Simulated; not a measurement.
# Sr4Pt8In2, r2SCAN: a self-consistent calculation at fixed positions

Program: an electronic-structure code (development build), plane waves with its own PAW datasets. The cell is a known structure type with other elements put in, at an estimated volume. It was generated, and needn't be a real material.

## Input

Lengths are in Å, energies in eV and positions fractional. Keys for the starting density, mixing and convergence are left out.

```yaml
crystal:
  lattice:
    - [6.482954, 0.0, 0.0]
    - [0.0, 10.596023, 0.0]
    - [0.0, 0.0, 3.684383]
  atoms:
    - { symbol: Sr, position: [0.077, 0.319, 0.5] }
    - { symbol: Sr, position: [0.923, 0.681, 0.5] }
    - { symbol: Sr, position: [0.577, 0.181, 0.5] }
    - { symbol: Sr, position: [0.423, 0.819, 0.5] }
    - { symbol: Pt, position: [0.36, 0.31, 0.0] }
    - { symbol: Pt, position: [0.64, 0.69, 0.0] }
    - { symbol: Pt, position: [0.86, 0.19, 0.0] }
    - { symbol: Pt, position: [0.14, 0.81, 0.0] }
    - { symbol: Pt, position: [0.22, 0.05, 0.5] }
    - { symbol: Pt, position: [0.78, 0.95, 0.5] }
    - { symbol: Pt, position: [0.72, 0.45, 0.5] }
    - { symbol: Pt, position: [0.28, 0.55, 0.5] }
    - { symbol: In, position: [0.0, 0.0, 0.0] }
    - { symbol: In, position: [0.5, 0.5, 0.0] }
kpoints:
  mp_grid: { grid: [3, 2, 5], shift: [0.5, 0.0, 0.5] }
magnetization:
  spin_polarized: false
scf:
  occupations: { method: fermi_dirac }
  lower_state_search: "off"
hamiltonian:
  pseudopotentials: { kind: paw }
  xc: r2scan
basis:
  ecutwfc: 500
```

## Result

- Free energy: -125725.3933 eV per cell, -8980.3852 eV per atom (its zero depends on the PAW datasets)
- Energy extrapolated to zero smearing: -125725.2903 eV per cell
- Valence electrons: 210
- k-points at the start of the run: 12
- Spin: not polarised

Electrons near each atom are the smooth valence density's integral over a sphere (radii in Å: Sr 1.40, Pt 1.40, In 1.40). The spheres may overlap, only waves up to 11 Å⁻¹ are summed, and the values aren't ionic charges.

| Atom | Electrons |
|---|---|
| Sr 1 | 8.63 |
| Sr 2 | 8.63 |
| Sr 3 | 8.63 |
| Sr 4 | 8.63 |
| Pt 5 | 17.53 |
| Pt 6 | 17.53 |
| Pt 7 | 17.53 |
| Pt 8 | 17.53 |
| Pt 9 | 17.34 |
| Pt 10 | 17.34 |
| Pt 11 | 17.34 |
| Pt 12 | 17.34 |
| In 13 | 13.06 |
| In 14 | 13.06 |

Long-wave Fourier components of the smooth valence density, as its integral over the cell times exp(-iG·r), in electrons:

| h k l | d, Å | Re | Im |
|---|---|---|---|
| 1 1 0 | 5.530 | 35.7 | 0.00 |
| 1 -1 0 | 5.530 | 35.7 | 0.00 |
| 0 2 0 | 5.298 | 6.61 | 0.00 |
| 1 2 0 | 4.102 | 6.38 | 0.00 |
| 1 -2 0 | 4.102 | -6.38 | 0.00 |
| 0 0 1 | 3.684 | -5.57 | 0.00 |
| 2 0 0 | 3.241 | -24.8 | 0.00 |
| 1 3 0 | 3.102 | 10.9 | 0.00 |
| 1 -3 0 | 3.102 | 10.9 | 0.00 |
| 2 1 0 | 3.100 | 21.6 | 0.00 |
| 2 -1 0 | 3.100 | -21.6 | 0.00 |
| 1 1 1 | 3.066 | 25.1 | 0.00 |
| 1 1 -1 | 3.066 | 25.1 | 0.00 |
| 1 -1 1 | 3.066 | 25.1 | 0.00 |

This state isn't known to be the ground state.
